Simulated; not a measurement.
# Eu2As2Mn2F2, PBE: a self-consistent calculation at fixed positions

Program: an electronic-structure code (development build), plane waves with its own PAW datasets. The cell matches entry 1548553 of the Crystallography Open Database, at 1.031 times its volume per atom.

## Input

Lengths are in Å, energies in eV and positions fractional. Keys for the starting density, mixing and convergence are left out.

```yaml
crystal:
  lattice:
    - [4.164547, 0.0, 0.0]
    - [0.0, 4.164547, 0.0]
    - [0.0, 0.0, 9.176943]
  atoms:
    - { symbol: Eu, position: [0.5, 0.0, 0.34531] }
    - { symbol: Eu, position: [0.0, 0.5, 0.65469] }
    - { symbol: As, position: [0.0, 0.5, 0.1684] }
    - { symbol: As, position: [0.5, 0.0, 0.8316] }
    - { symbol: Mn, position: [0.0, 0.0, 0.0] }
    - { symbol: Mn, position: [0.5, 0.5, 0.0] }
    - { symbol: F, position: [0.5, 0.5, 0.5] }
    - { symbol: F, position: [0.0, 0.0, 0.5] }
kpoints:
  mp_grid: { grid: [4, 4, 2], shift: [0.5, 0.5, 0.5] }
magnetization:
  spin_polarized: false
scf:
  occupations: { method: fermi_dirac }
  lower_state_search: "off"
hamiltonian:
  pseudopotentials: { kind: paw }
  xc: pbe
basis:
  ecutwfc: 420
```

## Result

- Free energy: -36653.0650 eV per cell, -4581.6331 eV per atom (its zero depends on the PAW datasets)
- Energy extrapolated to zero smearing: -36652.0559 eV per cell
- Valence electrons: 108
- k-points at the start of the run: 3
- Spin: not polarised

Electrons near each atom are the smooth valence density's integral over a sphere (radii in Å: Eu 1.40, As 1.40, Mn 1.40, F 0.96). The spheres may overlap, only waves up to 11 Å⁻¹ are summed, and the values aren't ionic charges.

| Atom | Electrons |
|---|---|
| Eu 1 | 14.65 |
| Eu 2 | 14.65 |
| As 3 | 14.10 |
| As 4 | 14.10 |
| Mn 5 | 14.28 |
| Mn 6 | 14.28 |
| F 7 | 6.71 |
| F 8 | 6.71 |

Long-wave Fourier components of the smooth valence density, as its integral over the cell times exp(-iG·r), in electrons:

| h k l | d, Å | Re | Im |
|---|---|---|---|
| 0 0 1 | 9.177 | 11.5 | 0.00 |
| 0 0 2 | 4.588 | 15.5 | 0.00 |
| 0 1 1 | 3.792 | 0.00 | 1.05 |
| 0 1 -1 | 3.792 | 0.00 | -1.05 |
| 1 0 1 | 3.792 | 0.00 | -1.05 |
| 1 0 -1 | 3.792 | 0.00 | 1.05 |
| 0 1 2 | 3.084 | 0.00 | 35.8 |
| 0 1 -2 | 3.084 | 0.00 | -35.8 |
| 1 0 2 | 3.084 | 0.00 | -35.8 |
| 1 0 -2 | 3.084 | 0.00 | 35.8 |
| 0 0 3 | 3.059 | 8.70 | 0.00 |
| 1 1 0 | 2.945 | -7.55 | 0.00 |
| 1 -1 0 | 2.945 | -7.55 | 0.00 |
| 1 1 1 | 2.804 | 10.2 | 0.00 |

This state isn't known to be the ground state.
